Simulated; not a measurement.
# YbCu4Hg8, a composed functional: a self-consistent calculation at fixed positions

Program: an electronic-structure code (development build), plane waves with its own PAW datasets. The cell is a known structure type with other elements put in, then strained and with its atoms displaced. It was generated, and needn't be a real material.

## Input

Lengths are in Å, energies in eV and positions fractional. Keys for the starting density, mixing and convergence are left out.

```yaml
crystal:
  lattice:
    - [-0.012153, -0.022328, 5.626786]
    - [4.827612, -4.82329, 2.821933]
    - [4.76674, 4.750265, -2.842335]
  atoms:
    - { symbol: Yb, position: [0.951441, 0.025756, 0.020033] }
    - { symbol: Cu, position: [0.520268, 0.999663, 0.511066] }
    - { symbol: Cu, position: [0.503721, 0.508541, 0.98289] }
    - { symbol: Cu, position: [0.983561, 0.999904, 0.524134] }
    - { symbol: Cu, position: [0.023723, 0.50331, 0.023198] }
    - { symbol: Hg, position: [0.037014, 0.3071, 0.299951] }
    - { symbol: Hg, position: [0.422994, 0.593395, 0.318736] }
    - { symbol: Hg, position: [0.98148, 0.642457, 0.63638] }
    - { symbol: Hg, position: [0.63591, 0.36125, 0.626128] }
    - { symbol: Hg, position: [0.474995, 0.740563, 0.79257] }
    - { symbol: Hg, position: [0.276705, 0.227985, 0.756458] }
    - { symbol: Hg, position: [0.48686, 0.195404, 0.208762] }
    - { symbol: Hg, position: [0.663409, 0.785838, 0.205771] }
kpoints:
  mp_grid: { grid: [4, 3, 3], shift: [0.5, 0.0, 0.0] }
magnetization:
  spin_polarized: false
scf:
  occupations: { method: gaussian, width: 0.048 }
  lower_state_search: "off"
hamiltonian:
  pseudopotentials: { kind: paw }
  xc: { exchange: rpbe, correlation: lda }
basis:
  ecutwfc: 420
```

## Result

- Free energy: -151913.5570 eV per cell, -11685.6582 eV per atom (its zero depends on the PAW datasets)
- Energy extrapolated to zero smearing: -151913.5539 eV per cell
- Valence electrons: 260
- k-points at the start of the run: 18
- Spin: not polarised

Electrons near each atom are the smooth valence density's integral over a sphere (radii in Å: Yb 1.40, Cu 1.40, Hg 1.40). The spheres may overlap, only waves up to 11 Å⁻¹ are summed, and the values aren't ionic charges.

| Atom | Electrons |
|---|---|
| Yb 1 | 22.03 |
| Cu 2 | 18.43 |
| Cu 3 | 18.71 |
| Cu 4 | 18.36 |
| Cu 5 | 18.43 |
| Hg 6 | 18.79 |
| Hg 7 | 18.82 |
| Hg 8 | 18.63 |
| Hg 9 | 18.73 |
| Hg 10 | 18.80 |
| Hg 11 | 18.69 |
| Hg 12 | 18.80 |
| Hg 13 | 18.77 |

Long-wave Fourier components of the smooth valence density, as its integral over the cell times exp(-iG·r), in electrons:

| h k l | d, Å | Re | Im |
|---|---|---|---|
| 0 1 0 | 6.821 | -11.2 | -8.06 |
| 0 0 1 | 6.717 | -0.96 | -5.87 |
| 1 1 -1 | 4.865 | 4.95 | -12.5 |
| 1 0 -1 | 4.863 | -4.06 | -6.33 |
| 1 1 0 | 4.844 | -3.20 | -0.93 |
| 1 0 0 | 4.831 | -17.8 | 4.66 |
| 0 1 1 | 4.797 | -30.5 | 0.39 |
| 0 1 -1 | 4.775 | -17.1 | 6.43 |
| 1 2 -1 | 3.426 | 23.4 | -0.83 |
| 1 -1 -1 | 3.424 | -8.86 | 19.9 |
| 1 2 0 | 3.422 | 11.6 | 11.1 |
| 0 2 0 | 3.410 | 17.6 | -19.6 |
| 1 0 -2 | 3.409 | 14.5 | 36.4 |
| 1 -1 0 | 3.409 | 29.4 | 20.3 |

This state isn't known to be the ground state.
